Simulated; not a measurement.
# Y2C2I2, PBE: a self-consistent calculation at fixed positions

Program: an electronic-structure code (development build), plane waves with its own PAW datasets. The cell is disordered. It was generated, and needn't be a real material.

## Input

Lengths are in Å, energies in eV and positions fractional. Keys for the starting density, mixing and convergence are left out.

```yaml
crystal:
  lattice:
    - [4.334789, 0.956086, 3.577827]
    - [-0.121473, 5.651695, 0.208238]
    - [-2.442851, -0.058588, 4.574177]
  atoms:
    - { symbol: "Y", position: [0.321222, 0.066355, 0.646264] }
    - { symbol: "Y", position: [0.472775, 0.610442, 0.140565] }
    - { symbol: C, position: [0.285811, 0.567562, 0.683826] }
    - { symbol: C, position: [0.725783, 0.377683, 0.533045] }
    - { symbol: I, position: [0.865909, 0.757266, 0.644475] }
    - { symbol: I, position: [0.884109, 0.988223, 0.136635] }
kpoints:
  mp_grid: { grid: [3, 3, 4], shift: [0.0, 0.0, 0.5] }
magnetization:
  spin_polarized: false
scf:
  occupations: { method: fermi_dirac }
  lower_state_search: "off"
hamiltonian:
  pseudopotentials: { kind: paw }
  xc: pbe
basis:
  ecutwfc: 420
```

## Result

- Free energy: -23217.4565 eV per cell, -3869.5761 eV per atom (its zero depends on the PAW datasets)
- Energy extrapolated to zero smearing: -23217.3720 eV per cell
- Valence electrons: 64
- k-points at the start of the run: 18
- Spin: not polarised

Electrons near each atom are the smooth valence density's integral over a sphere (radii in Å: Y 1.40, C 1.06, I 1.40). The spheres may overlap, only waves up to 11 Å⁻¹ are summed, and the values aren't ionic charges.

| Atom | Electrons |
|---|---|
| Y 1 | 8.67 |
| Y 2 | 8.68 |
| C 3 | 3.29 |
| C 4 | 3.15 |
| I 5 | 15.12 |
| I 6 | 15.12 |

Long-wave Fourier components of the smooth valence density, as its integral over the cell times exp(-iG·r), in electrons:

| h k l | d, Å | Re | Im |
|---|---|---|---|
| 0 1 0 | 5.570 | 10.4 | 16.3 |
| 1 0 0 | 5.511 | 6.95 | 11.2 |
| 0 0 1 | 5.088 | -3.89 | 4.50 |
| 1 1 0 | 4.304 | 5.01 | 10.5 |
| 1 0 1 | 4.155 | 4.47 | 2.67 |
| 0 1 -1 | 3.761 | 7.92 | 1.81 |
| 0 1 1 | 3.752 | -0.27 | -3.93 |
| 1 -1 0 | 3.619 | 19.9 | -1.01 |
| 1 1 1 | 3.554 | 12.6 | -16.7 |
| 1 0 -1 | 3.426 | -5.02 | -0.42 |
| 1 -1 1 | 3.144 | 20.0 | 11.5 |
| 1 1 -1 | 3.071 | 13.0 | 17.7 |
| 1 -1 -1 | 2.787 | -10.1 | 16.4 |
| 0 2 0 | 2.785 | 5.41 | -5.30 |

This state isn't known to be the ground state.
